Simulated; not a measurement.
# BrDy, PBE: a self-consistent calculation at fixed positions

Program: an electronic-structure code (development build), plane waves with its own PAW datasets. The cell is a known structure type with other elements put in, then strained and with its atoms displaced. It was generated, and needn't be a real material.

## Input

Lengths are in Å, energies in eV and positions fractional. Keys for the starting density, mixing and convergence are left out.

```yaml
crystal:
  lattice:
    - [4.310593, 0.004118, 0.016393]
    - [0.004118, 4.263975, -0.017053]
    - [0.016393, -0.017053, 4.26632]
  atoms:
    - { symbol: Br, position: [0.504244, 0.477986, 0.514526] }
    - { symbol: Dy, position: [0.030555, 0.959232, 0.975187] }
kpoints:
  mp_grid: { grid: [4, 4, 4], shift: [0.5, 0.0, 0.5] }
magnetization:
  spin_polarized: false
scf:
  occupations: { method: fermi_dirac }
  lower_state_search: "off"
hamiltonian:
  pseudopotentials: { kind: paw }
  xc: pbe
basis:
  ecutwfc: 420
```

## Result

- Free energy: -13386.7216 eV per cell, -6693.3608 eV per atom (its zero depends on the PAW datasets)
- Energy extrapolated to zero smearing: -13386.2999 eV per cell
- Valence electrons: 27
- k-points at the start of the run: 32
- Spin: not polarised

Electrons near each atom are the smooth valence density's integral over a sphere (radii in Å: Br 1.40, Dy 1.40). The spheres may overlap, only waves up to 11 Å⁻¹ are summed, and the values aren't ionic charges.

| Atom | Electrons |
|---|---|
| Br 1 | 6.00 |
| Dy 2 | 17.80 |

Long-wave Fourier components of the smooth valence density, as its integral over the cell times exp(-iG·r), in electrons:

| h k l | d, Å | Re | Im |
|---|---|---|---|
| 1 0 0 | 4.311 | 10.6 | -2.83 |
| 0 0 1 | 4.266 | 10.6 | 2.81 |
| 0 1 0 | 4.264 | 10.4 | 3.27 |
| 1 0 1 | 3.044 | 15.8 | -0.81 |
| 1 1 0 | 3.034 | 15.8 | 1.15 |
| 1 -1 0 | 3.028 | 14.5 | -6.05 |
| 0 1 -1 | 3.028 | 15.6 | 1.95 |
| 1 0 -1 | 3.021 | 14.9 | -4.19 |
| 0 1 1 | 3.004 | 14.6 | 5.25 |
| 1 -1 1 | 2.482 | 8.90 | -2.75 |
| 1 1 -1 | 2.473 | 9.29 | -1.37 |
| 1 1 1 | 2.472 | 9.04 | 2.38 |
| 1 -1 -1 | 2.457 | 7.33 | -6.13 |
| 2 0 0 | 2.155 | 10.1 | -3.68 |

This state isn't known to be the ground state.
